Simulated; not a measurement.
# Pd2Te6, PBE: a self-consistent calculation at fixed positions

Program: an electronic-structure code (development build), plane waves with its own PAW datasets. The cell is a known structure type with other elements put in, then strained and with its atoms displaced. It was generated, and needn't be a real material.

## Input

Lengths are in Å, energies in eV and positions fractional. Keys for the starting density, mixing and convergence are left out.

```yaml
crystal:
  lattice:
    - [4.414584, -0.078814, 0.092374]
    - [2.4093, -11.466323, -0.007987]
    - [-0.089563, -0.020493, -4.501938]
  atoms:
    - { symbol: Pd, position: [0.392115, 0.17605, 0.742512] }
    - { symbol: Pd, position: [0.579423, 0.825227, 0.250909] }
    - { symbol: Te, position: [0.026619, 0.920058, 0.73802] }
    - { symbol: Te, position: [0.969864, 0.079725, 0.245774] }
    - { symbol: Te, position: [0.80747, 0.389383, 0.74086] }
    - { symbol: Te, position: [0.192091, 0.608181, 0.260705] }
    - { symbol: Te, position: [0.690922, 0.614003, 0.729237] }
    - { symbol: Te, position: [0.319682, 0.385782, 0.249568] }
kpoints:
  mp_grid: { grid: [4, 2, 4], shift: [0.0, 0.0, 0.0] }
magnetization:
  spin_polarized: false
scf:
  occupations: { method: fermi_dirac }
  lower_state_search: "off"
hamiltonian:
  pseudopotentials: { kind: paw }
  xc: pbe
basis:
  ecutwfc: 420
```

## Result

- Free energy: -55821.6259 eV per cell, -6977.7032 eV per atom (its zero depends on the PAW datasets)
- Energy extrapolated to zero smearing: -55821.5345 eV per cell
- Valence electrons: 132
- k-points at the start of the run: 20
- Spin: not polarised

Electrons near each atom are the smooth valence density's integral over a sphere (radii in Å: Pd 1.40, Te 1.40). The spheres may overlap, only waves up to 11 Å⁻¹ are summed, and the values aren't ionic charges.

| Atom | Electrons |
|---|---|
| Pd 1 | 16.95 |
| Pd 2 | 16.95 |
| Te 3 | 13.92 |
| Te 4 | 13.92 |
| Te 5 | 14.12 |
| Te 6 | 14.13 |
| Te 7 | 14.12 |
| Te 8 | 14.13 |

Long-wave Fourier components of the smooth valence density, as its integral over the cell times exp(-iG·r), in electrons:

| h k l | d, Å | Re | Im |
|---|---|---|---|
| 0 1 0 | 11.421 | -4.10 | -0.24 |
| 0 2 0 | 5.710 | 4.58 | 0.26 |
| 0 0 1 | 4.499 | -4.45 | -0.14 |
| 1 1 0 | 4.359 | -2.20 | -1.59 |
| 1 0 0 | 4.301 | -1.43 | -1.57 |
| 0 1 1 | 4.201 | 15.1 | -1.11 |
| 0 1 -1 | 4.171 | -12.2 | -1.16 |
| 1 2 0 | 3.877 | 16.6 | -0.63 |
| 0 3 0 | 3.807 | -2.67 | 0.59 |
| 1 -1 0 | 3.758 | 21.1 | -0.06 |
| 0 2 1 | 3.552 | 2.99 | 0.49 |
| 0 2 -1 | 3.516 | -3.60 | 1.49 |
| 1 3 0 | 3.231 | 27.4 | 2.91 |
| 1 1 -1 | 3.193 | -18.8 | 2.14 |

This state isn't known to be the ground state.
